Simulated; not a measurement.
# NaHF2, PBE: a self-consistent calculation at fixed positions

Program: an electronic-structure code (development build), plane waves with its own PAW datasets. The cell matches entry 1010284 of the Crystallography Open Database, at 1.042 times its volume per atom.

## Input

Lengths are in Å, energies in eV and positions fractional. Keys for the starting density, mixing and convergence are left out.

```yaml
crystal:
  lattice:
    - [1.19952, -3.292958, 0.0]
    - [0.0, 1.864945, -2.967221]
    - [3.920223, 3.292958, 0.0]
  atoms:
    - { symbol: Na, position: [0.0, 0.0, 0.0] }
    - { symbol: H, position: [0.5, 0.5, 0.5] }
    - { symbol: F, position: [0.41, 0.59, 0.23] }
    - { symbol: F, position: [0.59, 0.41, 0.77] }
kpoints:
  mp_grid: { grid: [6, 6, 4], shift: [0.0, 0.0, 0.5] }
magnetization:
  spin_polarized: false
scf:
  occupations: { method: fermi_dirac }
  lower_state_search: "off"
hamiltonian:
  pseudopotentials: { kind: paw }
  xc: pbe
basis:
  ecutwfc: 420
```

## Result

- Free energy: -3122.1454 eV per cell, -780.5363 eV per atom (its zero depends on the PAW datasets)
- Energy extrapolated to zero smearing: -3122.1454 eV per cell
- Valence electrons: 24
- k-points at the start of the run: 42
- Spin: not polarised

Electrons near each atom are the smooth valence density's integral over a sphere (radii in Å: Na 1.40, H 0.66, F 0.96). The spheres may overlap, only waves up to 11 Å⁻¹ are summed, and the values aren't ionic charges.

| Atom | Electrons |
|---|---|
| Na 1 | 8.42 |
| H 2 | 0.63 |
| F 3 | 6.72 |
| F 4 | 6.72 |

Long-wave Fourier components of the smooth valence density, as its integral over the cell times exp(-iG·r), in electrons:

| h k l | d, Å | Re | Im |
|---|---|---|---|
| 0 0 1 | 4.703 | 8.64 | 0.00 |
| 0 1 0 | 2.967 | -3.06 | 0.00 |
| 1 0 0 | 2.967 | -3.06 | 0.00 |
| 1 -1 -1 | 2.967 | -3.06 | 0.00 |
| 0 1 1 | 2.788 | 11.4 | 0.00 |
| 1 0 -1 | 2.788 | 11.4 | 0.00 |
| 1 -1 0 | 2.788 | 11.4 | 0.00 |
| 0 0 2 | 2.352 | -2.84 | 0.00 |
| 0 1 -1 | 2.301 | 0.37 | 0.00 |
| 1 -1 -2 | 2.301 | 0.37 | 0.00 |
| 1 0 1 | 2.301 | 0.37 | 0.00 |
| 0 1 2 | 2.067 | 13.1 | 0.00 |
| 1 0 -2 | 2.067 | 13.1 | 0.00 |
| 1 -1 1 | 2.067 | 13.1 | 0.00 |

This state isn't known to be the ground state.
